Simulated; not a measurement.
# Y4ScSi4, r2SCAN: a self-consistent calculation at fixed positions

Program: an electronic-structure code (development build), plane waves with its own PAW datasets. The cell is a known structure type with other elements put in, at an estimated volume. It was generated, and needn't be a real material.

## Input

Lengths are in Å, energies in eV and positions fractional. Keys for the starting density, mixing and convergence are left out.

```yaml
crystal:
  lattice:
    - [0.0, 3.987935, 0.0]
    - [5.15508, -1.993968, 0.0]
    - [-2.020885, 1.993968, -8.652462]
  atoms:
    - { symbol: "Y", position: [0.10824, 0.83548, 0.619] }
    - { symbol: "Y", position: [0.89176, 0.16452, 0.381] }
    - { symbol: "Y", position: [0.75394, 0.34985, 0.84197] }
    - { symbol: "Y", position: [0.24606, 0.65015, 0.15803] }
    - { symbol: Sc, position: [0.0, 0.0, 0.0] }
    - { symbol: Si, position: [0.384, 0.3815, 0.6135] }
    - { symbol: Si, position: [0.616, 0.6185, 0.3865] }
    - { symbol: Si, position: [0.4622, 0.7747, 0.8503] }
    - { symbol: Si, position: [0.5378, 0.2253, 0.1497] }
kpoints:
  mp_grid: { grid: [5, 4, 2], shift: [0.5, 0.5, 0.0] }
magnetization:
  spin_polarized: false
scf:
  occupations: { method: fermi_dirac }
  lower_state_search: "off"
hamiltonian:
  pseudopotentials: { kind: paw }
  xc: r2scan
basis:
  ecutwfc: 500
```

## Result

- Free energy: -20142.2276 eV per cell, -2238.0253 eV per atom (its zero depends on the PAW datasets)
- Energy extrapolated to zero smearing: -20142.1427 eV per cell
- Valence electrons: 71
- k-points at the start of the run: 20
- Spin: not polarised

Electrons near each atom are the smooth valence density's integral over a sphere (radii in Å: Y 1.40, Sc 1.40, Si 1.40). The spheres may overlap, only waves up to 11 Å⁻¹ are summed, and the values aren't ionic charges.

| Atom | Electrons |
|---|---|
| Y 1 | 8.99 |
| Y 2 | 8.99 |
| Y 3 | 9.02 |
| Y 4 | 9.02 |
| Sc 5 | 9.94 |
| Si 6 | 3.51 |
| Si 7 | 3.51 |
| Si 8 | 3.65 |
| Si 9 | 3.65 |

Long-wave Fourier components of the smooth valence density, as its integral over the cell times exp(-iG·r), in electrons:

| h k l | d, Å | Re | Im |
|---|---|---|---|
| 0 0 1 | 8.652 | 5.31 | 0.00 |
| 0 1 0 | 5.020 | 4.51 | 0.00 |
| 0 1 -1 | 4.847 | 1.11 | 0.00 |
| 0 0 2 | 4.326 | 2.56 | 0.00 |
| 0 1 1 | 3.968 | 0.61 | 0.00 |
| 0 1 -2 | 3.723 | -4.44 | 0.00 |
| 1 0 0 | 3.688 | 11.8 | 0.00 |
| 1 -1 1 | 3.688 | 11.8 | 0.00 |
| 1 0 1 | 3.563 | -2.91 | 0.00 |
| 1 -1 0 | 3.563 | -2.90 | 0.00 |
| 1 -1 2 | 3.244 | 3.26 | 0.00 |
| 1 0 -1 | 3.244 | 3.26 | 0.00 |
| 1 0 2 | 3.006 | -9.97 | 0.00 |
| 1 -1 -1 | 3.006 | -9.98 | 0.00 |

This state isn't known to be the ground state.
